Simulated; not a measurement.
# Ca2Au4Sr8, a composed functional: a self-consistent calculation at fixed positions

Program: an electronic-structure code (development build), plane waves with its own PAW datasets. The cell is a known structure type with other elements put in, at an estimated volume. It was generated, and needn't be a real material.

## Input

Lengths are in Å, energies in eV and positions fractional. Keys for the starting density, mixing and convergence are left out.

```yaml
crystal:
  lattice:
    - [0.0, 7.535326, 0.0]
    - [7.535326, 0.0, 0.0]
    - [3.767663, 3.767663, -6.320345]
  atoms:
    - { symbol: Ca, position: [0.375, 0.125, 0.75] }
    - { symbol: Ca, position: [0.625, 0.875, 0.25] }
    - { symbol: Au, position: [0.5, 0.5, 0.0] }
    - { symbol: Au, position: [0.0, 0.5, 0.5] }
    - { symbol: Au, position: [0.0, 0.5, 0.0] }
    - { symbol: Au, position: [0.0, 0.0, 0.5] }
    - { symbol: Sr, position: [0.3714, 0.4786, 0.35] }
    - { symbol: Sr, position: [0.9786, 0.2786, 0.85] }
    - { symbol: Sr, position: [0.7786, 0.1714, 0.35] }
    - { symbol: Sr, position: [0.6714, 0.8714, 0.85] }
    - { symbol: Sr, position: [0.6286, 0.5214, 0.65] }
    - { symbol: Sr, position: [0.0214, 0.7214, 0.15] }
    - { symbol: Sr, position: [0.2214, 0.8286, 0.65] }
    - { symbol: Sr, position: [0.3286, 0.1286, 0.15] }
kpoints:
  mp_grid: { grid: [3, 3, 3], shift: [0.0, 0.0, 0.0] }
magnetization:
  spin_polarized: false
scf:
  occupations: { method: fermi_dirac }
  lower_state_search: "off"
hamiltonian:
  pseudopotentials: { kind: paw }
  xc: { exchange: { b88: 0.15, slater: 0.85 }, correlation: pbe }
basis:
  ecutwfc: 420
```

## Result

- Free energy: -82250.5975 eV per cell, -5875.0427 eV per atom (its zero depends on the PAW datasets)
- Energy extrapolated to zero smearing: -82250.4030 eV per cell
- Valence electrons: 176
- k-points at the start of the run: 6
- Spin: not polarised

Electrons near each atom are the smooth valence density's integral over a sphere (radii in Å: Ca 1.40, Au 1.40, Sr 1.40). The spheres may overlap, only waves up to 11 Å⁻¹ are summed, and the values aren't ionic charges.

| Atom | Electrons |
|---|---|
| Ca 1 | 8.69 |
| Ca 2 | 8.69 |
| Au 3 | 18.20 |
| Au 4 | 18.20 |
| Au 5 | 18.20 |
| Au 6 | 18.20 |
| Sr 7 | 8.44 |
| Sr 8 | 8.44 |
| Sr 9 | 8.44 |
| Sr 10 | 8.44 |
| Sr 11 | 8.44 |
| Sr 12 | 8.44 |
| Sr 13 | 8.44 |
| Sr 14 | 8.44 |

Long-wave Fourier components of the smooth valence density, as its integral over the cell times exp(-iG·r), in electrons:

| h k l | d, Å | Re | Im |
|---|---|---|---|
| 0 1 0 | 6.473 | -22.2 | 0.00 |
| 0 1 1 | 6.473 | -22.2 | 0.00 |
| 1 0 0 | 6.473 | 22.2 | 0.00 |
| 1 0 1 | 6.473 | -22.2 | 0.00 |
| 1 1 0 | 4.074 | -7.16 | 0.00 |
| 1 1 2 | 4.074 | 7.16 | 0.00 |
| 1 -1 1 | 4.074 | 7.16 | 0.00 |
| 1 -1 -1 | 4.074 | -7.16 | 0.00 |
| 0 2 1 | 3.768 | -14.5 | 0.00 |
| 2 0 1 | 3.768 | 14.5 | 0.00 |
| 0 1 2 | 3.678 | -22.6 | 0.00 |
| 0 1 -1 | 3.678 | -22.6 | 0.00 |
| 1 0 2 | 3.678 | 22.6 | 0.00 |
| 1 0 -1 | 3.678 | -22.6 | 0.00 |

This state isn't known to be the ground state.
